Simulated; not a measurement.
# Ag4Ta2Se8K2, r2SCAN: a self-consistent calculation at fixed positions

Program: an electronic-structure code (development build), plane waves with its own PAW datasets. The cell is a slab in vacuum. It was generated, and needn't be a real material.

## Input

Lengths are in Å, energies in eV and positions fractional. Keys for the starting density, mixing and convergence are left out.

```yaml
crystal:
  lattice:
    - [9.99538, 0.0, 0.0]
    - [0.011412, -7.90263, 0.0]
    - [0.0, 0.0, 21.43676787]
  atoms:
    - { symbol: Ag, position: [0.799602, 0.757478, 0.396515] }
    - { symbol: Ag, position: [0.353272, 0.261922, 0.59544647] }
    - { symbol: Ta, position: [0.88299, 0.757365, 0.51729925] }
    - { symbol: Ta, position: [0.274674, 0.241751, 0.46057588] }
    - { symbol: Se, position: [0.711721, 0.753526, 0.603485] }
    - { symbol: Se, position: [0.489293, 0.255113, 0.50026059] }
    - { symbol: K, position: [0.43907, 0.755874, 0.5045731] }
    - { symbol: K, position: [0.781161, 0.257172, 0.60142307] }
    - { symbol: Se, position: [0.103154, 0.74807, 0.55398685] }
    - { symbol: Se, position: [0.116918, 0.279098, 0.5545939] }
    - { symbol: Ag, position: [0.069142, 0.00726, 0.48089426] }
    - { symbol: Ag, position: [0.069732, 0.495755, 0.48637612] }
    - { symbol: Se, position: [0.838373, 0.020033, 0.45631916] }
    - { symbol: Se, position: [0.23446, 0.995174, 0.40556138] }
    - { symbol: Se, position: [0.830035, 0.496959, 0.4613092] }
    - { symbol: Se, position: [0.226382, 0.527399, 0.4002902] }
kpoints:
  mp_grid: { grid: [2, 3, 1], shift: [0.0, 0.5, 0.0] }
magnetization:
  spin_polarized: false
scf:
  occupations: { method: fermi_dirac }
  lower_state_search: "off"
hamiltonian:
  pseudopotentials: { kind: paw }
  xc: r2scan
efield:
  axis: 3
  dipole_correction: true
basis:
  ecutwfc: 500
```

## Result

- Free energy: -97220.5271 eV per cell, -6076.2829 eV per atom (its zero depends on the PAW datasets)
- Energy extrapolated to zero smearing: -97220.5227 eV per cell
- Valence electrons: 248
- k-points at the start of the run: 4
- Spin: not polarised

Electrons near each atom are the smooth valence density's integral over a sphere (radii in Å: Ag 1.40, Ta 1.40, Se 1.40, K 1.40). The spheres may overlap, only waves up to 11 Å⁻¹ are summed, and the values aren't ionic charges.

| Atom | Electrons |
|---|---|
| Ag 1 | 18.10 |
| Ag 2 | 18.06 |
| Ta 3 | 11.37 |
| Ta 4 | 11.36 |
| Se 5 | 15.00 |
| Se 6 | 15.25 |
| K 7 | 7.77 |
| K 8 | 7.77 |
| Se 9 | 15.29 |
| Se 10 | 15.32 |
| Ag 11 | 18.47 |
| Ag 12 | 18.55 |
| Se 13 | 15.25 |
| Se 14 | 15.33 |
| Se 15 | 15.23 |
| Se 16 | 15.03 |

Long-wave Fourier components of the smooth valence density, as its integral over the cell times exp(-iG·r), in electrons:

| h k l | d, Å | Re | Im |
|---|---|---|---|
| 0 0 1 | 21.437 | -224 | -7.03 |
| 0 0 2 | 10.718 | 162 | 12.6 |
| 1 0 0 | 9.995 | 52.7 | -21.2 |
| 1 0 1 | 9.059 | -55.5 | 9.24 |
| 1 0 -1 | 9.059 | -45.8 | 31.5 |
| 0 1 0 | 7.903 | -2.49 | 0.10 |
| 0 1 1 | 7.415 | 14.6 | -0.71 |
| 0 1 -1 | 7.415 | -10.3 | 5.18 |
| 1 0 2 | 7.310 | 50.1 | -0.03 |
| 1 0 -2 | 7.310 | 39.4 | -35.5 |
| 0 0 3 | 7.146 | -85.4 | -15.9 |
| 0 1 2 | 6.361 | -20.0 | -2.26 |
| 0 1 -2 | 6.361 | 17.1 | -13.4 |
| 1 1 0 | 6.204 | -50.0 | 29.6 |

This state isn't known to be the ground state.
